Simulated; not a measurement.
# Sr2Cd2, revPBE: a self-consistent calculation at fixed positions

Program: an electronic-structure code (development build), plane waves with its own PAW datasets. The cell is strained, with displaced atoms. It was generated, and needn't be a real material.

## Input

Lengths are in Å, energies in eV and positions fractional. Keys for the starting density, mixing and convergence are left out.

```yaml
crystal:
  lattice:
    - [4.016157, -0.000978, -4.018384]
    - [0.000458, 4.014587, 0.001435]
    - [4.013994, 0.001893, 4.016221]
  atoms:
    - { symbol: Sr, position: [0.953362, 0.478092, 0.507371] }
    - { symbol: Sr, position: [0.500373, 0.52371, 0.999726] }
    - { symbol: Cd, position: [0.003688, 0.973496, 0.96811] }
    - { symbol: Cd, position: [0.506718, 0.061203, 0.513122] }
kpoints:
  mp_grid: { grid: [3, 5, 3], shift: [0.0, 0.0, 0.5] }
magnetization:
  spin_polarized: false
scf:
  occupations: { method: fermi_dirac }
  lower_state_search: "off"
hamiltonian:
  pseudopotentials: { kind: paw }
  xc: revpbe
basis:
  ecutwfc: 420
```

## Result

- Free energy: -23619.7644 eV per cell, -5904.9411 eV per atom (its zero depends on the PAW datasets)
- Energy extrapolated to zero smearing: -23619.7169 eV per cell
- Valence electrons: 60
- k-points at the start of the run: 23
- Spin: not polarised

Electrons near each atom are the smooth valence density's integral over a sphere (radii in Å: Sr 1.40, Cd 1.40). The spheres may overlap, only waves up to 11 Å⁻¹ are summed, and the values aren't ionic charges.

| Atom | Electrons |
|---|---|
| Sr 1 | 8.05 |
| Sr 2 | 8.03 |
| Cd 3 | 18.72 |
| Cd 4 | 18.74 |

Long-wave Fourier components of the smooth valence density, as its integral over the cell times exp(-iG·r), in electrons:

| h k l | d, Å | Re | Im |
|---|---|---|---|
| 1 0 0 | 5.681 | -0.32 | 2.58 |
| 0 0 1 | 5.678 | -0.29 | 5.36 |
| 1 0 -1 | 4.017 | 19.4 | -4.90 |
| 1 0 1 | 4.015 | 19.3 | -0.67 |
| 0 1 0 | 4.015 | 18.2 | -3.25 |
| 1 -1 0 | 3.279 | 0.57 | -7.48 |
| 0 1 1 | 3.279 | 0.61 | 12.7 |
| 1 1 0 | 3.278 | 1.54 | 5.11 |
| 0 1 -1 | 3.277 | 0.62 | 5.45 |
| 1 -1 -1 | 2.841 | 32.2 | 1.88 |
| 2 0 0 | 2.841 | 33.7 | 0.65 |
| 1 1 1 | 2.839 | 31.6 | -0.99 |
| 0 0 2 | 2.839 | 33.2 | 2.55 |
| 1 1 -1 | 2.839 | 33.1 | -3.80 |

This state isn't known to be the ground state.
